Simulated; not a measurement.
# Lu2S4Na2, PBE: a self-consistent calculation at fixed positions

Program: an electronic-structure code (development build), plane waves with its own PAW datasets. The cell is strained, with displaced atoms. It was generated, and needn't be a real material.

## Input

Lengths are in Å, energies in eV and positions fractional. Keys for the starting density, mixing and convergence are left out.

```yaml
crystal:
  lattice:
    - [5.802534, 3.205658, -0.145065]
    - [-1.97255, 3.27212, 0.095695]
    - [-0.184227, -2.101057, 6.562781]
  atoms:
    - { symbol: Lu, position: [0.994779, 0.983011, 0.005592] }
    - { symbol: Lu, position: [0.507701, 0.484723, 0.023995] }
    - { symbol: S, position: [0.130899, 0.417543, 0.767293] }
    - { symbol: S, position: [0.616156, 0.848887, 0.732407] }
    - { symbol: S, position: [0.369816, 0.131488, 0.256285] }
    - { symbol: S, position: [0.854955, 0.548176, 0.230339] }
    - { symbol: Na, position: [0.277147, 0.793268, 0.510349] }
    - { symbol: Na, position: [0.784431, 0.280763, 0.509744] }
kpoints:
  mp_grid: { grid: [3, 5, 3], shift: [0.5, 0.5, 0.0] }
magnetization:
  spin_polarized: false
scf:
  occupations: { method: fermi_dirac }
  lower_state_search: "off"
hamiltonian:
  pseudopotentials: { kind: paw }
  xc: pbe
basis:
  ecutwfc: 420
```

## Result

- Free energy: -36059.2293 eV per cell, -4507.4037 eV per atom (its zero depends on the PAW datasets)
- Energy extrapolated to zero smearing: -36059.2293 eV per cell
- Valence electrons: 92
- k-points at the start of the run: 23
- Spin: not polarised

Electrons near each atom are the smooth valence density's integral over a sphere (radii in Å: Lu 1.40, S 1.32, Na 1.40). The spheres may overlap, only waves up to 11 Å⁻¹ are summed, and the values aren't ionic charges.

| Atom | Electrons |
|---|---|
| Lu 1 | 22.82 |
| Lu 2 | 22.90 |
| S 3 | 5.42 |
| S 4 | 5.37 |
| S 5 | 5.44 |
| S 6 | 5.53 |
| Na 7 | 8.45 |
| Na 8 | 8.44 |

Long-wave Fourier components of the smooth valence density, as its integral over the cell times exp(-iG·r), in electrons:

| h k l | d, Å | Re | Im |
|---|---|---|---|
| 0 0 1 | 6.576 | 28.9 | -3.07 |
| 1 0 0 | 6.484 | -0.36 | 1.73 |
| 1 0 -1 | 5.180 | 0.37 | -0.87 |
| 1 0 1 | 4.205 | 1.64 | 3.95 |
| 0 1 0 | 3.712 | -1.57 | -0.38 |
| 0 1 -1 | 3.617 | 1.46 | -2.10 |
| 1 -1 0 | 3.346 | 21.0 | -4.43 |
| 0 0 2 | 3.288 | 36.6 | -8.94 |
| 2 0 0 | 3.242 | 22.0 | 4.56 |
| 1 0 -2 | 3.211 | -0.39 | -2.93 |
| 1 1 -1 | 3.201 | 23.9 | 11.7 |
| 2 0 -1 | 3.179 | 36.3 | -2.43 |
| 1 -1 1 | 3.119 | 36.3 | -7.16 |
| 1 1 0 | 3.110 | 36.4 | -3.74 |

This state isn't known to be the ground state.
